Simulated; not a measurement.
# TmPd2Ga2, a composed functional: a self-consistent calculation at fixed positions

Program: an electronic-structure code (development build), plane waves with its own PAW datasets. The cell is a known structure type with other elements put in, then strained and with its atoms displaced. It was generated, and needn't be a real material.

## Input

Lengths are in Å, energies in eV and positions fractional. Keys for the starting density, mixing and convergence are left out.

```yaml
crystal:
  lattice:
    - [9.7e-05, 4.033419, -0.002754]
    - [4.057463, 9.7e-05, 0.008864]
    - [2.018205, 2.020044, -5.000526]
  atoms:
    - { symbol: Tm, position: [0.968828, 0.03422, 0.003384] }
    - { symbol: Pd, position: [0.710694, 0.227865, 0.554027] }
    - { symbol: Pd, position: [0.255784, 0.721048, 0.492883] }
    - { symbol: Ga, position: [0.384042, 0.401916, 0.243576] }
    - { symbol: Ga, position: [0.663337, 0.599898, 0.742667] }
kpoints:
  mp_grid: { grid: [5, 5, 4], shift: [0.0, 0.5, 0.0] }
magnetization:
  spin_polarized: false
scf:
  occupations: { method: fermi_dirac }
  lower_state_search: standard
hamiltonian:
  pseudopotentials: { kind: paw }
  xc: { exchange: r2scan, correlation: pbesol }
basis:
  ecutwfc: 500
```

## Result

- Free energy: -34514.2149 eV per cell, -6902.8430 eV per atom (its zero depends on the PAW datasets)
- Energy extrapolated to zero smearing: -34514.0515 eV per cell
- Valence electrons: 85
- k-points at the start of the run: 51
- Spin: not polarised

Electrons near each atom are the smooth valence density's integral over a sphere (radii in Å: Tm 1.40, Pd 1.40, Ga 1.40). The spheres may overlap, only waves up to 11 Å⁻¹ are summed, and the values aren't ionic charges.

| Atom | Electrons |
|---|---|
| Tm 1 | 20.89 |
| Pd 2 | 17.78 |
| Pd 3 | 17.86 |
| Ga 4 | 12.64 |
| Ga 5 | 13.07 |

Long-wave Fourier components of the smooth valence density, as its integral over the cell times exp(-iG·r), in electrons:

| h k l | d, Å | Re | Im |
|---|---|---|---|
| 0 0 1 | 5.003 | -10.1 | 4.00 |
| 0 1 0 | 3.766 | 0.15 | -3.81 |
| 0 1 1 | 3.755 | 11.2 | -4.52 |
| 1 0 1 | 3.743 | 0.44 | 4.80 |
| 1 0 0 | 3.739 | 0.61 | 4.97 |
| 1 1 1 | 2.861 | 10.6 | -5.26 |
| 1 -1 0 | 2.860 | 8.87 | 4.87 |
| 0 1 -1 | 2.582 | 20.5 | -4.31 |
| 1 0 2 | 2.572 | 29.6 | 0.61 |
| 0 1 2 | 2.571 | 19.3 | -1.48 |
| 1 0 -1 | 2.569 | 32.9 | 2.33 |
| 0 0 2 | 2.502 | 15.2 | -7.33 |
| 1 -1 1 | 2.488 | 36.2 | 0.95 |
| 1 1 0 | 2.486 | 33.9 | 4.66 |

This state isn't known to be the ground state.
